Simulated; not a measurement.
# Ir7, BLYP: a self-consistent calculation at fixed positions

Program: an electronic-structure code (development build), plane waves with its own PAW datasets. The cell is a crystal's, with a point defect. It was generated, and needn't be a real material.

## Input

Lengths are in Å, energies in eV and positions fractional. Keys for the starting density, mixing and convergence are left out.

```yaml
crystal:
  lattice:
    - [-3.944702, -0.034999, -0.0098]
    - [1.942252, -4.154301, 2.075243]
    - [2.022051, 4.061054, 5.959437]
  atoms:
    - { symbol: Ir, position: [0.976248, 0.945647, 0.999713] }
    - { symbol: Ir, position: [0.505914, 0.491067, 0.497291] }
    - { symbol: Ir, position: [0.216243, 0.742259, 0.734697] }
    - { symbol: Ir, position: [0.420944, 0.642513, 0.138255] }
    - { symbol: Ir, position: [0.763219, 0.285694, 0.266388] }
    - { symbol: Ir, position: [0.082591, 0.832018, 0.359818] }
    - { symbol: Ir, position: [0.90253, 0.126169, 0.639103] }
kpoints:
  mp_grid: { grid: [5, 4, 3], shift: [0.0, 0.0, 0.0] }
magnetization:
  spin_polarized: false
scf:
  occupations: { method: cold, width: 0.0145 }
  lower_state_search: "off"
hamiltonian:
  pseudopotentials: { kind: paw }
  xc: blyp
basis:
  ecutwfc: 420
```

## Result

- Free energy: -83721.9417 eV per cell, -11960.2774 eV per atom (its zero depends on the PAW datasets)
- Energy extrapolated to zero smearing: -83721.9416 eV per cell
- Valence electrons: 119
- k-points at the start of the run: 31
- Spin: not polarised

Electrons near each atom are the smooth valence density's integral over a sphere (radii in Å: Ir 1.40). The spheres may overlap, only waves up to 11 Å⁻¹ are summed, and the values aren't ionic charges.

| Atom | Electrons |
|---|---|
| Ir 1 | 15.73 |
| Ir 2 | 15.91 |
| Ir 3 | 15.76 |
| Ir 4 | 15.90 |
| Ir 5 | 15.89 |
| Ir 6 | 16.01 |
| Ir 7 | 15.68 |

Long-wave Fourier components of the smooth valence density, as its integral over the cell times exp(-iG·r), in electrons:

| h k l | d, Å | Re | Im |
|---|---|---|---|
| 0 0 1 | 7.131 | -12.7 | -11.9 |
| 0 1 0 | 4.614 | 3.18 | 16.5 |
| 0 1 -1 | 4.138 | 12.0 | -0.32 |
| 0 1 1 | 3.655 | 7.57 | 19.0 |
| 1 0 -1 | 3.585 | -5.34 | -11.8 |
| 0 0 2 | 3.566 | -5.65 | -10.7 |
| 1 -1 0 | 3.537 | 3.89 | 4.24 |
| 1 0 0 | 3.475 | 12.2 | -2.07 |
| 1 -1 -1 | 3.467 | 10.6 | 6.53 |
| 0 1 -2 | 3.026 | 4.85 | -2.48 |
| 1 0 -2 | 2.986 | -6.35 | -6.02 |
| 1 -1 1 | 2.936 | -5.35 | 5.26 |
| 1 -1 -2 | 2.820 | 8.65 | 1.75 |
| 1 0 1 | 2.805 | 10.1 | 4.78 |

This state isn't known to be the ground state.
